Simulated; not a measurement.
# Eu2F4, r2SCAN: a self-consistent calculation at fixed positions

Program: an electronic-structure code (development build), plane waves with its own PAW datasets. The cell is strained, with displaced atoms. It was generated, and needn't be a real material.

## Input

Lengths are in Å, energies in eV and positions fractional. Keys for the starting density, mixing and convergence are left out.

```yaml
crystal:
  lattice:
    - [-2.864584, 0.034949, 2.878744]
    - [2.82959, 0.008853, 2.843751]
    - [-0.026096, 5.794334, 0.043801]
  atoms:
    - { symbol: Eu, position: [0.996917, 0.007183, 0.003306] }
    - { symbol: Eu, position: [0.494154, 0.496597, 0.494567] }
    - { symbol: F, position: [0.007974, 0.500226, 0.244236] }
    - { symbol: F, position: [0.492149, 0.99849, 0.743301] }
    - { symbol: F, position: [0.986938, 0.497065, 0.752261] }
    - { symbol: F, position: [0.517608, 0.007213, 0.23884] }
kpoints:
  mp_grid: { grid: [5, 5, 3], shift: [0.5, 0.0, 0.5] }
magnetization:
  spin_polarized: false
scf:
  occupations: { method: fermi_dirac }
  lower_state_search: standard
hamiltonian:
  pseudopotentials: { kind: paw }
  xc: r2scan
basis:
  ecutwfc: 500
```

## Result

- Free energy: -20796.7443 eV per cell, -3466.1240 eV per atom (its zero depends on the PAW datasets)
- Energy extrapolated to zero smearing: -20796.5970 eV per cell
- Valence electrons: 62
- k-points at the start of the run: 38
- Spin: not polarised

Electrons near each atom are the smooth valence density's integral over a sphere (radii in Å: Eu 1.40, F 0.96). The spheres may overlap, only waves up to 11 Å⁻¹ are summed, and the values aren't ionic charges.

| Atom | Electrons |
|---|---|
| Eu 1 | 14.82 |
| Eu 2 | 14.80 |
| F 3 | 6.76 |
| F 4 | 6.75 |
| F 5 | 6.75 |
| F 6 | 6.76 |

Long-wave Fourier components of the smooth valence density, as its integral over the cell times exp(-iG·r), in electrons:

| h k l | d, Å | Re | Im |
|---|---|---|---|
| 0 0 1 | 5.794 | 0.51 | -0.74 |
| 1 0 0 | 4.061 | 0.06 | 0.37 |
| 0 1 0 | 4.012 | -0.01 | -1.12 |
| 1 0 1 | 3.352 | 21.7 | 0.75 |
| 0 1 1 | 3.305 | 20.8 | -0.12 |
| 1 0 -1 | 3.299 | 21.1 | 0.55 |
| 0 1 -1 | 3.292 | 21.2 | -0.43 |
| 0 0 2 | 2.897 | -2.71 | -1.20 |
| 1 1 0 | 2.861 | -2.74 | 0.56 |
| 1 -1 0 | 2.847 | -2.83 | 0.80 |
| 1 1 1 | 2.581 | 1.47 | -1.16 |
| 1 -1 1 | 2.564 | 0.69 | -0.04 |
| 1 1 -1 | 2.550 | -2.23 | -0.12 |
| 1 -1 -1 | 2.546 | -1.53 | 0.92 |

This state isn't known to be the ground state.
